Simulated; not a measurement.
# Pb4W4, r2SCAN: a self-consistent calculation at fixed positions

Program: an electronic-structure code (development build), plane waves with its own PAW datasets. The cell is a known structure type with other elements put in, at an estimated volume. It was generated, and needn't be a real material.

## Input

Lengths are in Å, energies in eV and positions fractional. Keys for the starting density, mixing and convergence are left out.

```yaml
crystal:
  lattice:
    - [6.22819136, 0.0, 0.0]
    - [0.0, 5.80318182, 0.0]
    - [0.0, 0.0, 5.04831298]
  atoms:
    - { symbol: Pb, position: [0.2309, 0.9792, 0.25] }
    - { symbol: Pb, position: [0.7691, 0.0208, 0.75] }
    - { symbol: Pb, position: [0.2309, 0.5208, 0.75] }
    - { symbol: Pb, position: [0.7691, 0.4792, 0.25] }
    - { symbol: W, position: [0.8691, 0.0886, 0.25] }
    - { symbol: W, position: [0.1309, 0.9114, 0.75] }
    - { symbol: W, position: [0.8691, 0.4114, 0.75] }
    - { symbol: W, position: [0.1309, 0.5886, 0.25] }
kpoints:
  mp_grid: { grid: [3, 3, 4], shift: [0.0, 0.0, 0.0] }
magnetization:
  spin_polarized: false
scf:
  occupations: { method: fermi_dirac, width: 0.1076 }
  lower_state_search: "off"
hamiltonian:
  pseudopotentials: { kind: paw }
  xc: r2scan
basis:
  ecutwfc: 500
```

## Result

- Free energy: -89247.7346 eV per cell, -11155.9668 eV per atom (its zero depends on the PAW datasets)
- Energy extrapolated to zero smearing: -89247.5931 eV per cell
- Valence electrons: 112
- k-points at the start of the run: 12
- Spin: not polarised

Electrons near each atom are the smooth valence density's integral over a sphere (radii in Å: Pb 1.40, W 1.40). The spheres may overlap, only waves up to 11 Å⁻¹ are summed, and the values aren't ionic charges.

| Atom | Electrons |
|---|---|
| Pb 1 | 12.83 |
| Pb 2 | 12.83 |
| Pb 3 | 12.83 |
| Pb 4 | 12.83 |
| W 5 | 12.89 |
| W 6 | 12.89 |
| W 7 | 12.89 |
| W 8 | 12.89 |

Long-wave Fourier components of the smooth valence density, as its integral over the cell times exp(-iG·r), in electrons:

| h k l | d, Å | Re | Im |
|---|---|---|---|
| 1 0 0 | 6.228 | 38.1 | 0.00 |
| 1 1 0 | 4.246 | 20.7 | 0.00 |
| 1 -1 0 | 4.246 | -20.7 | 0.00 |
| 1 1 1 | 3.249 | -12.1 | 0.00 |
| 1 1 -1 | 3.249 | 12.1 | 0.00 |
| 1 -1 1 | 3.249 | -12.1 | 0.00 |
| 1 -1 -1 | 3.249 | 12.1 | 0.00 |
| 2 0 0 | 3.114 | -32.1 | 0.00 |
| 0 2 0 | 2.902 | 40.1 | 0.00 |
| 2 1 0 | 2.744 | 14.8 | 0.00 |
| 2 -1 0 | 2.744 | -14.8 | 0.00 |
| 1 2 0 | 2.630 | 10.6 | 0.00 |
| 1 -2 0 | 2.630 | 10.6 | 0.00 |
| 0 0 2 | 2.524 | -47.4 | 0.00 |

This state isn't known to be the ground state.
